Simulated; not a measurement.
# SrBr3, PBE: a self-consistent calculation at fixed positions

Program: an electronic-structure code (development build), plane waves with its own PAW datasets. The cell is a known structure type with other elements put in, then strained and with its atoms displaced. It was generated, and needn't be a real material.

## Input

Lengths are in Å, energies in eV and positions fractional. Keys for the starting density, mixing and convergence are left out.

```yaml
crystal:
  lattice:
    - [5.079876, -0.005764, 0.056107]
    - [-0.005764, 5.184541, 0.125908]
    - [0.056107, 0.125908, 4.987303]
  atoms:
    - { symbol: Sr, position: [0.007222, 0.003943, 0.973276] }
    - { symbol: Br, position: [0.995933, 0.491778, 0.501245] }
    - { symbol: Br, position: [0.513826, 0.995439, 0.499737] }
    - { symbol: Br, position: [0.521365, 0.491699, 0.002086] }
kpoints:
  mp_grid: { grid: [4, 4, 4], shift: [0.0, 0.0, 0.0] }
magnetization:
  spin_polarized: false
scf:
  occupations: { method: fermi_dirac }
  lower_state_search: "off"
hamiltonian:
  pseudopotentials: { kind: paw }
  xc: pbe
basis:
  ecutwfc: 420
```

## Result

- Free energy: -11898.7292 eV per cell, -2974.6823 eV per atom (its zero depends on the PAW datasets)
- Energy extrapolated to zero smearing: -11898.6488 eV per cell
- Valence electrons: 31
- k-points at the start of the run: 36
- Spin: not polarised

Electrons near each atom are the smooth valence density's integral over a sphere (radii in Å: Sr 1.40, Br 1.40). The spheres may overlap, only waves up to 11 Å⁻¹ are summed, and the values aren't ionic charges.

| Atom | Electrons |
|---|---|
| Sr 1 | 7.85 |
| Br 2 | 5.97 |
| Br 3 | 5.98 |
| Br 4 | 5.94 |

Long-wave Fourier components of the smooth valence density, as its integral over the cell times exp(-iG·r), in electrons:

| h k l | d, Å | Re | Im |
|---|---|---|---|
| 0 1 0 | 5.180 | 1.77 | -0.58 |
| 1 0 0 | 5.079 | 1.80 | 0.96 |
| 0 0 1 | 4.982 | 1.60 | 1.15 |
| 0 1 1 | 3.683 | 1.66 | 0.71 |
| 1 -1 0 | 3.632 | 1.62 | -0.25 |
| 1 1 0 | 3.621 | 1.65 | -0.77 |
| 1 0 1 | 3.597 | 1.70 | 0.87 |
| 1 0 -1 | 3.517 | 1.57 | -1.14 |
| 0 1 -1 | 3.505 | 1.54 | -1.17 |
| 1 1 1 | 3.002 | 13.1 | 0.21 |
| 1 -1 -1 | 2.961 | 12.7 | -1.71 |
| 1 -1 1 | 2.909 | 12.4 | -0.29 |
| 1 1 -1 | 2.861 | 12.0 | -1.14 |
| 0 2 0 | 2.590 | 9.87 | 0.35 |

This state isn't known to be the ground state.
